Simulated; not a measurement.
# H2Zn2Mo8, a composed functional: a self-consistent calculation at fixed positions

Program: an electronic-structure code (development build), plane waves with its own PAW datasets. The cell is a known structure type with other elements put in, at an estimated volume. It was generated, and needn't be a real material.

## Input

Lengths are in Å, energies in eV and positions fractional. Keys for the starting density, mixing and convergence are left out.

```yaml
crystal:
  lattice:
    - [5.223107, 0.0, 0.0]
    - [0.0, 6.379351, 0.0]
    - [-0.029551, 0.0, 5.44316]
  atoms:
    - { symbol: H, position: [0.0, 0.8119, 0.25] }
    - { symbol: H, position: [0.0, 0.1881, 0.75] }
    - { symbol: Zn, position: [0.5, 0.69182, 0.75] }
    - { symbol: Zn, position: [0.5, 0.30818, 0.25] }
    - { symbol: Mo, position: [0.2538, 0.6236, 0.4014] }
    - { symbol: Mo, position: [0.7462, 0.6236, 0.0986] }
    - { symbol: Mo, position: [0.7462, 0.3764, 0.5986] }
    - { symbol: Mo, position: [0.2538, 0.3764, 0.9014] }
    - { symbol: Mo, position: [0.7835, 0.895, 0.5603] }
    - { symbol: Mo, position: [0.2165, 0.895, 0.9397] }
    - { symbol: Mo, position: [0.2165, 0.105, 0.4397] }
    - { symbol: Mo, position: [0.7835, 0.105, 0.0603] }
kpoints:
  mp_grid: { grid: [4, 3, 4], shift: [0.0, 0.0, 0.0] }
magnetization:
  spin_polarized: false
scf:
  occupations: { method: fermi_dirac }
  lower_state_search: "off"
hamiltonian:
  pseudopotentials: { kind: paw }
  xc:
    exchange: { pbe: { weight: 1.0, kappa: 1.285, mu: 0.2038 } }
    correlation: lda
basis:
  ecutwfc: 420
```

## Result

- Free energy: -46691.6644 eV per cell, -3890.9720 eV per atom (its zero depends on the PAW datasets)
- Energy extrapolated to zero smearing: -46691.4478 eV per cell
- Valence electrons: 138
- k-points at the start of the run: 20
- Spin: not polarised

Electrons near each atom are the smooth valence density's integral over a sphere (radii in Å: H 0.66, Zn 1.40, Mo 1.40). The spheres may overlap, only waves up to 11 Å⁻¹ are summed, and the values aren't ionic charges.

| Atom | Electrons |
|---|---|
| H 1 | 0.71 |
| H 2 | 0.71 |
| Zn 3 | 12.70 |
| Zn 4 | 12.70 |
| Mo 5 | 12.53 |
| Mo 6 | 12.53 |
| Mo 7 | 12.53 |
| Mo 8 | 12.53 |
| Mo 9 | 12.60 |
| Mo 10 | 12.60 |
| Mo 11 | 12.60 |
| Mo 12 | 12.60 |

Long-wave Fourier components of the smooth valence density, as its integral over the cell times exp(-iG·r), in electrons:

| h k l | d, Å | Re | Im |
|---|---|---|---|
| 0 1 0 | 6.379 | -3.45 | 0.00 |
| 1 0 0 | 5.223 | -10.9 | 0.00 |
| 0 1 1 | 4.141 | -9.64 | 0.00 |
| 0 1 -1 | 4.141 | 9.64 | 0.00 |
| 1 1 0 | 4.041 | 14.8 | 0.00 |
| 1 -1 0 | 4.041 | 14.8 | 0.00 |
| 1 1 -1 | 3.251 | -16.2 | 0.00 |
| 1 -1 -1 | 3.251 | 16.2 | 0.00 |
| 1 1 1 | 3.238 | 15.3 | 0.00 |
| 1 -1 1 | 3.238 | -15.3 | 0.00 |
| 0 2 0 | 3.190 | -5.27 | 0.00 |
| 0 2 1 | 2.752 | -14.7 | 0.00 |
| 0 2 -1 | 2.752 | 14.7 | 0.00 |
| 1 2 0 | 2.722 | 12.5 | 0.00 |

This state isn't known to be the ground state.
